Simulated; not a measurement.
# H, a composed functional: a self-consistent calculation at fixed positions

Program: an electronic-structure code (development build), plane waves with its own PAW datasets. The system is an isolated atom, molecule or cluster in a periodic box.

## Input

Lengths are in Å, energies in eV and positions fractional. Keys for the starting density, mixing and convergence are left out.

```yaml
crystal:
  lattice:
    - [10.277857, 0.0, 0.0]
    - [0.0, 10.277857, 0.0]
    - [0.0, 0.0, 10.277857]
  atoms:
    - { symbol: H, position: [0.5, 0.5, 0.5], spin: 1.0 }
kpoints:
  mp_grid: { grid: [1, 1, 1], shift: [0, 0, 0] }
magnetization:
  spin_polarized: true
scf:
  occupations: { method: fermi_dirac }
hamiltonian:
  pseudopotentials: { kind: paw }
  xc:
    exchange: hjs_pbesol
    correlation: pbesol
    exx: { coeff: 0.274, omega: 0.263 }
basis:
  ecutwfc: 420
```

## Result

- Free energy: -13.4177 eV per cell, -13.4177 eV per atom (its zero depends on the PAW datasets)
- Valence electrons: 1
- k-points at the start of the run: 1
- Spin: collinear
- Total spin moment of the cell: about 1.0 μB

Electrons near each atom are the smooth valence density's integral over a sphere (radii in Å: H 0.66). The spheres may overlap, only waves up to 11 Å⁻¹ are summed, and the values aren't ionic charges. The spin moments are the program's own, from other spheres that don't overlap.

| Atom | Electrons | Spin moment, μB |
|---|---|---|
| H 1 | 0.45 | 1.00 |

Long-wave Fourier components of the smooth valence density, as its integral over the cell times exp(-iG·r), in electrons:

| h k l | d, Å | Re | Im |
|---|---|---|---|
| 0 0 1 | 10.278 | -0.95 | 0.00 |
| 0 1 0 | 10.278 | -0.95 | 0.00 |
| 1 0 0 | 10.278 | -0.95 | 0.00 |
| 0 1 1 | 7.268 | 0.90 | 0.00 |
| 0 1 -1 | 7.268 | 0.90 | 0.00 |
| 1 0 1 | 7.268 | 0.90 | 0.00 |
| 1 0 -1 | 7.268 | 0.90 | 0.00 |
| 1 1 0 | 7.268 | 0.90 | 0.00 |
| 1 -1 0 | 7.268 | 0.90 | 0.00 |
| 1 1 1 | 5.934 | -0.85 | 0.00 |
| 1 1 -1 | 5.934 | -0.85 | 0.00 |
| 1 -1 1 | 5.934 | -0.85 | 0.00 |
| 1 -1 -1 | 5.934 | -0.85 | 0.00 |
| 0 0 2 | 5.139 | 0.81 | 0.00 |

This state isn't known to be the ground state.
